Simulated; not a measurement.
# Au4Eu2, PBE: a self-consistent calculation at fixed positions

Program: an electronic-structure code (development build), plane waves with its own PAW datasets. The cell is a known structure type with other elements put in, then strained and with its atoms displaced. It was generated, and needn't be a real material.

## Input

Lengths are in Å, energies in eV and positions fractional. Keys for the starting density, mixing and convergence are left out.

```yaml
crystal:
  lattice:
    - [0.01157, 4.139765, 4.068687]
    - [4.027786, 0.062198, 4.01806]
    - [4.076593, 4.137944, 0.013391]
  atoms:
    - { symbol: Au, position: [0.613007, 0.672295, 0.579315] }
    - { symbol: Au, position: [0.12203, 0.580261, 0.679008] }
    - { symbol: Au, position: [0.641655, 0.636383, 0.184095] }
    - { symbol: Au, position: [0.646201, 0.10487, 0.649665] }
    - { symbol: Eu, position: [0.054528, 0.942431, 0.983862] }
    - { symbol: Eu, position: [0.203332, 0.259967, 0.264182] }
kpoints:
  mp_grid: { grid: [4, 4, 4], shift: [0.5, 0.5, 0.0] }
magnetization:
  spin_polarized: false
scf:
  occupations: { method: fermi_dirac }
  lower_state_search: "off"
hamiltonian:
  pseudopotentials: { kind: paw }
  xc: pbe
basis:
  ecutwfc: 420
```

## Result

- Free energy: -70119.0948 eV per cell, -11686.5158 eV per atom (its zero depends on the PAW datasets)
- Energy extrapolated to zero smearing: -70118.2304 eV per cell
- Valence electrons: 110
- k-points at the start of the run: 32
- Spin: not polarised

Electrons near each atom are the smooth valence density's integral over a sphere (radii in Å: Au 1.40, Eu 1.40). The spheres may overlap, only waves up to 11 Å⁻¹ are summed, and the values aren't ionic charges.

| Atom | Electrons |
|---|---|
| Au 1 | 18.08 |
| Au 2 | 17.85 |
| Au 3 | 18.08 |
| Au 4 | 17.85 |
| Eu 5 | 14.78 |
| Eu 6 | 14.78 |

Long-wave Fourier components of the smooth valence density, as the integral over the cell of the density times exp(-iG·r), in electrons:

| h k l | d, Å | Re | Im |
|---|---|---|---|
| 1 1 1 | 4.724 | -17.7 | 2.90 |
| 1 0 0 | 4.708 | -3.68 | 6.87 |
| 0 0 1 | 4.705 | -11.4 | 8.09 |
| 0 1 0 | 4.630 | -7.33 | 14.9 |
| 1 0 1 | 4.107 | 12.2 | -6.18 |
| 0 1 1 | 4.046 | 4.45 | 5.84 |
| 1 1 0 | 4.036 | -9.60 | -2.54 |
| 1 1 2 | 2.904 | 22.2 | -0.06 |
| 2 1 1 | 2.902 | 14.8 | -9.65 |
| 1 0 -1 | 2.871 | 17.7 | -9.53 |
| 1 -1 0 | 2.861 | 15.5 | 6.76 |
| 0 1 -1 | 2.856 | 14.9 | -3.44 |
| 1 2 1 | 2.844 | 15.1 | 4.21 |
| 2 1 2 | 2.488 | 18.2 | -20.9 |

This state isn't known to be the ground state. Spin polarisation was switched off, and a magnetic state may lie much lower.
